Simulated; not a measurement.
# Ru4B6, a composed functional: a self-consistent calculation at fixed positions

Program: an electronic-structure code (development build), plane waves with its own PAW datasets. The cell matches entry 1510952 of the Crystallography Open Database, at 0.999 times its volume per atom.

## Input

Lengths are in Å, energies in eV and positions fractional. Keys for the starting density, mixing and convergence are left out.

```yaml
crystal:
  lattice:
    - [1.452043, 2.515011, 0.0]
    - [-1.452043, 2.515011, 0.0]
    - [0.0, 0.0, 12.808024]
  atoms:
    - { symbol: Ru, position: [0.3333, 0.3334, 0.13985] }
    - { symbol: Ru, position: [0.6666, 0.6667, 0.63985] }
    - { symbol: Ru, position: [0.3333, 0.3334, 0.36015] }
    - { symbol: Ru, position: [0.6667, 0.6667, 0.86015] }
    - { symbol: B, position: [0.3333, 0.3334, 0.9722] }
    - { symbol: B, position: [0.6666, 0.6667, 0.4722] }
    - { symbol: B, position: [0.3333, 0.3334, 0.5278] }
    - { symbol: B, position: [0.6667, 0.6667, 0.0278] }
    - { symbol: B, position: [0.3333, 0.3334, 0.75] }
    - { symbol: B, position: [0.6666, 0.6667, 0.25] }
kpoints:
  mp_grid: { grid: [7, 7, 2], shift: [0.0, 0.0, 0.0] }
magnetization:
  spin_polarized: false
scf:
  occupations: { method: fermi_dirac }
  lower_state_search: "off"
hamiltonian:
  pseudopotentials: { kind: paw }
  xc: { exchange: r2scan, correlation: pbe }
basis:
  ecutwfc: 500
```

## Result

- Free energy: -24503.5361 eV per cell, -2450.3536 eV per atom (its zero depends on the PAW datasets)
- Energy extrapolated to zero smearing: -24503.4958 eV per cell
- Valence electrons: 82
- k-points at the start of the run: 50
- Spin: not polarised

Electrons near each atom are the smooth valence density's integral over a sphere (radii in Å: Ru 1.40, B 1.15). The spheres may overlap, only waves up to 11 Å⁻¹ are summed, and the values aren't ionic charges.

| Atom | Electrons |
|---|---|
| Ru 1 | 15.74 |
| Ru 2 | 15.74 |
| Ru 3 | 15.74 |
| Ru 4 | 15.74 |
| B 5 | 3.41 |
| B 6 | 3.41 |
| B 7 | 3.41 |
| B 8 | 3.41 |
| B 9 | 3.16 |
| B 10 | 3.16 |

Long-wave Fourier components of the smooth valence density, as its integral over the cell times exp(-iG·r), in electrons:

| h k l | d, Å | Re | Im |
|---|---|---|---|
| 0 0 2 | 6.404 | -6.09 | 0.00 |
| 0 0 4 | 3.202 | -30.4 | 0.00 |
| 0 1 0 | 2.515 | -19.0 | 0.01 |
| 1 0 0 | 2.515 | -19.0 | 0.00 |
| 1 1 0 | 2.515 | -19.0 | 0.00 |
| 0 1 1 | 2.468 | -18.6 | 0.01 |
| 0 1 -1 | 2.468 | 18.6 | -0.01 |
| 1 0 1 | 2.468 | -18.6 | 0.00 |
| 1 0 -1 | 2.468 | 18.6 | 0.00 |
| 1 1 1 | 2.468 | 18.6 | 0.00 |
| 1 1 -1 | 2.468 | -18.6 | 0.01 |
| 0 1 2 | 2.341 | 1.89 | 0.00 |
| 0 1 -2 | 2.341 | 1.89 | 0.00 |
| 1 0 2 | 2.341 | 1.89 | 0.00 |

This state isn't known to be the ground state.
